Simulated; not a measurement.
# CoCr, PBE: a self-consistent calculation at fixed positions

Program: an electronic-structure code (development build), plane waves with its own PAW datasets. The cell is a known structure type with other elements put in, at an estimated volume. It was generated, and needn't be a real material.

## Input

Lengths are in Å, energies in eV and positions fractional. Keys for the starting density, mixing and convergence are left out.

```yaml
crystal:
  lattice:
    - [2.62092613, 0.0, 0.0]
    - [-1.31046307, 2.26978861, 0.0]
    - [0.0, 0.0, 4.24590034]
  atoms:
    - { symbol: Co, position: [0.333333333, 0.666666667, 0.25], spin: 2.03, spin_axis: [0.0, 0.0, 1.0] }
    - { symbol: Cr, position: [0.666666667, 0.333333333, 0.75], spin: 2.03, spin_axis: [0.86603, 0.0, 0.5] }
kpoints:
  mp_grid: { grid: [8, 8, 4], shift: [0.0, 0.0, 0.5] }
magnetization:
  noncollinear: true
  spin_orbit: false
scf:
  occupations: { method: gaussian, width: 0.0447 }
hamiltonian:
  pseudopotentials: { kind: paw }
  xc: pbe
basis:
  ecutwfc: 420
```

## Result

The moments were held by a constraint that the input above leaves out: spin_locking {"lock_directions": true}.

- Free energy: -8503.3396 eV per cell, -4251.6698 eV per atom (its zero depends on the PAW datasets)
- Energy extrapolated to zero smearing: -8503.3379 eV per cell
- Valence electrons: 31
- k-points at the start of the run: 20
- Spin: spinor wavefunctions, with every site's spin moment under 0.01 μB

Electrons near each atom are the smooth valence density's integral over a sphere (radii in Å: Co 1.39, Cr 1.40). The spheres may overlap, only waves up to 11 Å⁻¹ are summed, and the values aren't ionic charges.

| Atom | Electrons |
|---|---|
| Co 1 | 16.78 |
| Cr 2 | 13.61 |

Long-wave Fourier components of the smooth valence density, as its integral over the cell times exp(-iG·r), in electrons:

| h k l | d, Å | Re | Im |
|---|---|---|---|
| 0 0 1 | 4.246 | 0.00 | -3.21 |
| 0 1 0 | 2.270 | -8.98 | 2.70 |
| 1 0 0 | 2.270 | -8.98 | -2.70 |
| 1 -1 0 | 2.270 | -8.98 | 2.70 |
| 0 0 2 | 2.123 | -17.0 | 0.00 |
| 0 1 1 | 2.002 | 13.9 | 1.49 |
| 0 1 -1 | 2.002 | -13.9 | -1.49 |
| 1 0 1 | 2.002 | -13.9 | 1.49 |
| 1 0 -1 | 2.002 | 13.9 | -1.49 |
| 1 -1 1 | 2.002 | 13.9 | 1.49 |
| 1 -1 -1 | 2.002 | -13.9 | -1.49 |
| 0 1 2 | 1.550 | 6.05 | -2.28 |
| 0 1 -2 | 1.550 | 6.05 | -2.28 |
| 1 0 2 | 1.550 | 6.05 | 2.28 |
